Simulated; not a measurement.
# Rh4B4Y2, a composed functional: a self-consistent calculation at fixed positions

Program: an electronic-structure code (development build), plane waves with its own PAW datasets. The cell is a known structure type with other elements put in, then strained and with its atoms displaced. It was generated, and needn't be a real material.

## Input

Lengths are in Å, energies in eV and positions fractional. Keys for the starting density, mixing and convergence are left out.

```yaml
crystal:
  lattice:
    - [0.031303, 4.569404, 2.841919]
    - [-0.007273, -4.662555, 2.991696]
    - [5.494717, 0.06917, -2.894178]
  atoms:
    - { symbol: Rh, position: [0.766133, 0.498433, 0.994035] }
    - { symbol: Rh, position: [0.994097, 0.713605, 0.519437] }
    - { symbol: Rh, position: [0.220571, 0.507619, 0.975078] }
    - { symbol: Rh, position: [0.008549, 0.231043, 0.519985] }
    - { symbol: B, position: [0.731439, 0.804578, 0.244252] }
    - { symbol: B, position: [0.045879, 0.418046, 0.259523] }
    - { symbol: B, position: [0.33446, 0.22202, 0.780002] }
    - { symbol: B, position: [0.940965, 0.565463, 0.759081] }
    - { symbol: "Y", position: [0.358806, 0.097421, 0.198876] }
    - { symbol: "Y", position: [0.599311, 0.874252, 0.710201] }
kpoints:
  mp_grid: { grid: [4, 4, 3], shift: [0.0, 0.0, 0.0] }
magnetization:
  spin_polarized: false
scf:
  occupations: { method: fermi_dirac }
  lower_state_search: "off"
hamiltonian:
  pseudopotentials: { kind: paw }
  xc: { exchange: { b88: 0.7, pbe: 0.3 }, correlation: pbe }
basis:
  ecutwfc: 420
```

## Result

- Free energy: -34006.2121 eV per cell, -3400.6212 eV per atom (its zero depends on the PAW datasets)
- Energy extrapolated to zero smearing: -34006.1332 eV per cell
- Valence electrons: 102
- k-points at the start of the run: 26
- Spin: not polarised

Electrons near each atom are the smooth valence density's integral over a sphere (radii in Å: Rh 1.40, B 1.15, Y 1.40). The spheres may overlap, only waves up to 11 Å⁻¹ are summed, and the values aren't ionic charges.

| Atom | Electrons |
|---|---|
| Rh 1 | 16.96 |
| Rh 2 | 16.72 |
| Rh 3 | 16.82 |
| Rh 4 | 16.72 |
| B 5 | 2.80 |
| B 6 | 2.80 |
| B 7 | 3.00 |
| B 8 | 3.52 |
| Y 9 | 8.80 |
| Y 10 | 8.83 |

Long-wave Fourier components of the smooth valence density, as its integral over the cell times exp(-iG·r), in electrons:

| h k l | d, Å | Re | Im |
|---|---|---|---|
| 0 0 1 | 5.506 | 1.14 | 6.62 |
| 1 -1 0 | 4.614 | -6.18 | -0.74 |
| 0 1 0 | 4.559 | -20.2 | 1.01 |
| 0 1 -1 | 4.550 | -17.9 | 1.88 |
| 1 0 0 | 4.465 | 23.1 | -1.08 |
| 1 0 -1 | 4.427 | -17.8 | -4.14 |
| 1 -1 1 | 3.551 | -12.4 | -5.64 |
| 1 -1 -1 | 3.522 | 5.28 | -2.92 |
| 0 1 1 | 2.963 | -24.5 | -4.38 |
| 0 1 -2 | 2.956 | -26.9 | 7.75 |
| 1 0 1 | 2.945 | -22.0 | -0.29 |
| 1 1 -1 | 2.916 | 1.25 | 0.82 |
| 1 0 -2 | 2.913 | 25.7 | 1.10 |
| 0 0 2 | 2.753 | 25.8 | -5.50 |

This state isn't known to be the ground state.
